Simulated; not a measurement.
# CeIn3, PBE: a self-consistent calculation at fixed positions

Program: an electronic-structure code (development build), plane waves with its own PAW datasets. The cell is strained, with displaced atoms. It was generated, and needn't be a real material.

## Input

Lengths are in Å, energies in eV and positions fractional. Keys for the starting density, mixing and convergence are left out.

```yaml
crystal:
  lattice:
    - [4.720815, 0.014373, 0.00689]
    - [0.014373, 4.662534, 0.00413]
    - [0.00689, 0.00413, 4.684977]
  atoms:
    - { symbol: Ce, position: [0.005537, 0.068189, 0.905828] }
    - { symbol: In, position: [0.012542, 0.542853, 0.487111] }
    - { symbol: In, position: [0.510646, 0.016565, 0.476107] }
    - { symbol: In, position: [0.526068, 0.515592, 0.993487] }
kpoints:
  mp_grid: { grid: [4, 4, 4], shift: [0.5, 0.5, 0.5] }
magnetization:
  spin_polarized: false
scf:
  occupations: { method: fermi_dirac }
  lower_state_search: "off"
hamiltonian:
  pseudopotentials: { kind: paw }
  xc: pbe
basis:
  ecutwfc: 420
```

## Result

- Free energy: -23370.3233 eV per cell, -5842.5808 eV per atom (its zero depends on the PAW datasets)
- Energy extrapolated to zero smearing: -23370.2091 eV per cell
- Valence electrons: 51
- k-points at the start of the run: 32
- Spin: not polarised

Electrons near each atom are the smooth valence density's integral over a sphere (radii in Å: Ce 1.40, In 1.40). The spheres may overlap, only waves up to 11 Å⁻¹ are summed, and the values aren't ionic charges.

| Atom | Electrons |
|---|---|
| Ce 1 | 9.41 |
| In 2 | 11.51 |
| In 3 | 11.49 |
| In 4 | 11.47 |

Long-wave Fourier components of the smooth valence density, as its integral over the cell times exp(-iG·r), in electrons:

| h k l | d, Å | Re | Im |
|---|---|---|---|
| 1 0 0 | 4.721 | -2.11 | 1.27 |
| 0 0 1 | 4.685 | -3.49 | 2.51 |
| 0 1 0 | 4.662 | -2.63 | -0.66 |
| 1 0 1 | 3.330 | -3.74 | 4.53 |
| 1 1 0 | 3.328 | -3.17 | -0.30 |
| 1 0 -1 | 3.321 | -3.89 | -1.91 |
| 0 1 1 | 3.308 | -3.16 | -0.57 |
| 1 -1 0 | 3.307 | -3.24 | -0.36 |
| 0 1 -1 | 3.302 | -5.67 | -4.10 |
| 1 1 1 | 2.717 | 23.8 | -2.99 |
| 1 1 -1 | 2.709 | 21.1 | -10.2 |
| 1 -1 1 | 2.703 | 22.1 | 5.96 |
| 1 -1 -1 | 2.701 | 23.9 | -1.47 |
| 2 0 0 | 2.360 | 19.9 | -3.78 |

This state isn't known to be the ground state.
